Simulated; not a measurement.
# SnS2, a composed functional: a self-consistent calculation at fixed positions

Program: an electronic-structure code (development build), plane waves with its own PAW datasets. The cell matches entry 7038079 of the Crystallography Open Database, at 1.000 times its volume per atom.

## Input

Lengths are in Å, energies in eV and positions fractional. Keys for the starting density, mixing and convergence are left out.

```yaml
crystal:
  lattice:
    - [3.64565518, 0.0, 0.0]
    - [-1.82282759, 3.15722779, 0.0]
    - [0.0, 0.0, 5.89348921]
  atoms:
    - { symbol: Sn, position: [0.0, 0.0, 0.0] }
    - { symbol: S, position: [0.6667, 0.3333, 0.7527] }
    - { symbol: S, position: [0.3333, 0.6667, 0.2473] }
kpoints:
  mp_grid: { grid: [6, 6, 3], shift: [0.0, 0.0, 0.0] }
magnetization:
  spin_polarized: false
scf:
  occupations: { method: gaussian, width: 0.0128 }
  lower_state_search: "off"
hamiltonian:
  pseudopotentials: { kind: paw }
  xc:
    exchange: { pbe: { weight: 1.0, kappa: 0.852, mu: 0.2778 } }
    correlation: lda
basis:
  ecutwfc: 420
```

## Result

- Free energy: -7992.1163 eV per cell, -2664.0388 eV per atom (its zero depends on the PAW datasets)
- Energy extrapolated to zero smearing: -7992.1163 eV per cell
- Valence electrons: 26
- k-points at the start of the run: 34
- Spin: not polarised

Electrons near each atom are the smooth valence density's integral over a sphere (radii in Å: Sn 1.40, S 1.32). The spheres may overlap, only waves up to 11 Å⁻¹ are summed, and the values aren't ionic charges.

| Atom | Electrons |
|---|---|
| Sn 1 | 12.29 |
| S 2 | 5.40 |
| S 3 | 5.40 |

Long-wave Fourier components of the smooth valence density, as its integral over the cell times exp(-iG·r), in electrons:

| h k l | d, Å | Re | Im |
|---|---|---|---|
| 0 0 1 | 5.894 | 11.8 | 0.00 |
| 1 -1 0 | 3.157 | 5.53 | 0.00 |
| 1 0 0 | 3.157 | 5.53 | 0.00 |
| 0 1 0 | 3.157 | 5.53 | 0.00 |
| 0 0 2 | 2.947 | 2.91 | 0.00 |
| 1 -1 1 | 2.783 | 11.6 | 0.00 |
| 1 -1 -1 | 2.783 | 3.45 | 0.00 |
| 0 1 1 | 2.783 | 11.6 | 0.00 |
| 0 1 -1 | 2.783 | 3.44 | 0.00 |
| 1 0 1 | 2.783 | 3.44 | 0.00 |
| 1 0 -1 | 2.783 | 11.6 | 0.00 |
| 1 -1 2 | 2.154 | 7.14 | 0.00 |
| 1 -1 -2 | 2.154 | 6.71 | 0.00 |
| 0 1 2 | 2.154 | 7.14 | 0.00 |

This state isn't known to be the ground state.
